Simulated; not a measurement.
# O4CaGeLi2, a composed functional: a self-consistent calculation at fixed positions

Program: an electronic-structure code (development build), plane waves with its own PAW datasets. The cell is a known structure type with other elements put in, at an estimated volume, with no exact symmetry. It was generated, and needn't be a real material.

## Input

Lengths are in Å, energies in eV and positions fractional. Keys for the starting density, mixing and convergence are left out.

```yaml
crystal:
  lattice:
    - [-2.5466703, 2.61744068, 3.30354164]
    - [2.53438783, -2.58483798, 3.26855254]
    - [2.49877135, 2.53694002, -3.27812697]
  atoms:
    - { symbol: O, position: [0.346284, 0.341353, 0.386229] }
    - { symbol: O, position: [0.716634, 0.145881, 0.107801] }
    - { symbol: O, position: [0.945635, 0.905627, 0.590972] }
    - { symbol: O, position: [0.051832, 0.670905, 0.98379] }
    - { symbol: Ca, position: [0.475101, 0.46085, 0.969252] }
    - { symbol: Ge, position: [0.023928, 0.007702, 0.018064] }
    - { symbol: Li, position: [0.767072, 0.273959, 0.50548] }
    - { symbol: Li, position: [0.259435, 0.708906, 0.508278] }
kpoints:
  mp_grid: { grid: [5, 5, 5], shift: [0.0, 0.0, 0.5] }
magnetization:
  spin_polarized: false
scf:
  occupations: { method: fermi_dirac }
  lower_state_search: "off"
hamiltonian:
  pseudopotentials: { kind: paw }
  xc:
    exchange: { pbe: { weight: 1.0, kappa: 1.221, mu: 0.2721 } }
    correlation: pbesol
basis:
  ecutwfc: 420
```

## Result

- Free energy: -8885.6349 eV per cell, -1110.7044 eV per atom (its zero depends on the PAW datasets)
- Energy extrapolated to zero smearing: -8885.6349 eV per cell
- Valence electrons: 54
- k-points at the start of the run: 63
- Spin: not polarised

Electrons near each atom are the smooth valence density's integral over a sphere (radii in Å: O 0.95, Ca 1.40, Ge 1.40, Li 1.40). The spheres may overlap, only waves up to 11 Å⁻¹ are summed, and the values aren't ionic charges.

| Atom | Electrons |
|---|---|
| O 1 | 5.96 |
| O 2 | 5.79 |
| O 3 | 5.81 |
| O 4 | 5.94 |
| Ca 5 | 8.57 |
| Ge 6 | 16.06 |
| Li 7 | 4.71 |
| Li 8 | 3.65 |

Long-wave Fourier components of the smooth valence density, as the integral over the cell of the density times exp(-iG·r), in electrons:

| h k l | d, Å | Re | Im |
|---|---|---|---|
| 1 0 0 | 4.075 | 9.98 | -1.76 |
| 0 1 -1 | 4.036 | 11.0 | 0.67 |
| 1 0 -1 | 4.003 | 6.34 | -1.90 |
| 0 1 0 | 3.989 | 5.43 | -3.31 |
| 1 -1 0 | 3.635 | 14.5 | -3.80 |
| 0 0 1 | 3.567 | 13.4 | -3.03 |
| 1 1 -1 | 3.286 | 9.93 | 0.62 |
| 1 -1 1 | 2.577 | 6.29 | -0.94 |
| 1 -1 -1 | 2.516 | 2.64 | -3.48 |
| 2 0 -1 | 2.449 | 14.9 | -15.1 |
| 0 2 -1 | 2.426 | 14.6 | -12.2 |
| 1 1 0 | 2.422 | 18.5 | 13.6 |
| 1 1 -2 | 2.412 | 15.5 | 12.8 |
| 2 -1 0 | 2.188 | 1.38 | -9.70 |

This state isn't known to be the ground state.
